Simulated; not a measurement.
# LaSb, a composed functional: a self-consistent calculation at fixed positions

Program: an electronic-structure code (development build), plane waves with its own PAW datasets. The cell is a known structure type with other elements put in, then strained and with its atoms displaced. It was generated, and needn't be a real material.

## Input

Lengths are in Å, energies in eV and positions fractional. Keys for the starting density, mixing and convergence are left out.

```yaml
crystal:
  lattice:
    - [-0.148124, 3.340348, 3.226612]
    - [3.147926, -0.025057, 3.103545]
    - [3.13629, 3.205645, -0.013421]
  atoms:
    - { symbol: La, position: [0.973532, 0.015535, 0.994745] }
    - { symbol: Sb, position: [0.500486, 0.509442, 0.502497] }
kpoints:
  mp_grid: { grid: [5, 5, 5], shift: [0.0, 0.0, 0.0] }
magnetization:
  spin_polarized: false
scf:
  occupations: { method: fermi_dirac }
  lower_state_search: "off"
hamiltonian:
  pseudopotentials: { kind: paw }
  xc: { exchange: r2scan, correlation: pbesol }
basis:
  ecutwfc: 500
```

## Result

- Free energy: -12786.3964 eV per cell, -6393.1982 eV per atom (its zero depends on the PAW datasets)
- Energy extrapolated to zero smearing: -12786.3918 eV per cell
- Valence electrons: 26
- k-points at the start of the run: 63
- Spin: not polarised

Electrons near each atom are the smooth valence density's integral over a sphere (radii in Å: La 1.40, Sb 1.40). The spheres may overlap, only waves up to 11 Å⁻¹ are summed, and the values aren't ionic charges.

| Atom | Electrons |
|---|---|
| La 1 | 8.16 |
| Sb 2 | 13.35 |

Long-wave Fourier components of the smooth valence density, as its integral over the cell times exp(-iG·r), in electrons:

| h k l | d, Å | Re | Im |
|---|---|---|---|
| 1 0 0 | 3.878 | -5.25 | 0.98 |
| 0 1 0 | 3.684 | -5.14 | 0.10 |
| 0 0 1 | 3.672 | -5.13 | 0.34 |
| 1 1 1 | 3.648 | -5.12 | 1.36 |
| 1 0 1 | 3.281 | 14.1 | 0.70 |
| 0 1 1 | 3.211 | 13.8 | -0.99 |
| 1 1 0 | 3.168 | 13.6 | -0.30 |
| 1 -1 0 | 2.352 | 9.27 | 1.02 |
| 2 1 1 | 2.317 | 9.04 | 0.06 |
| 1 0 -1 | 2.304 | 9.03 | 0.39 |
| 0 1 -1 | 2.243 | 8.69 | -0.57 |
| 1 1 2 | 2.242 | 8.67 | -0.33 |
| 1 2 1 | 2.210 | 8.44 | -0.88 |
| 2 0 1 | 2.022 | -4.39 | 0.69 |

This state isn't known to be the ground state.
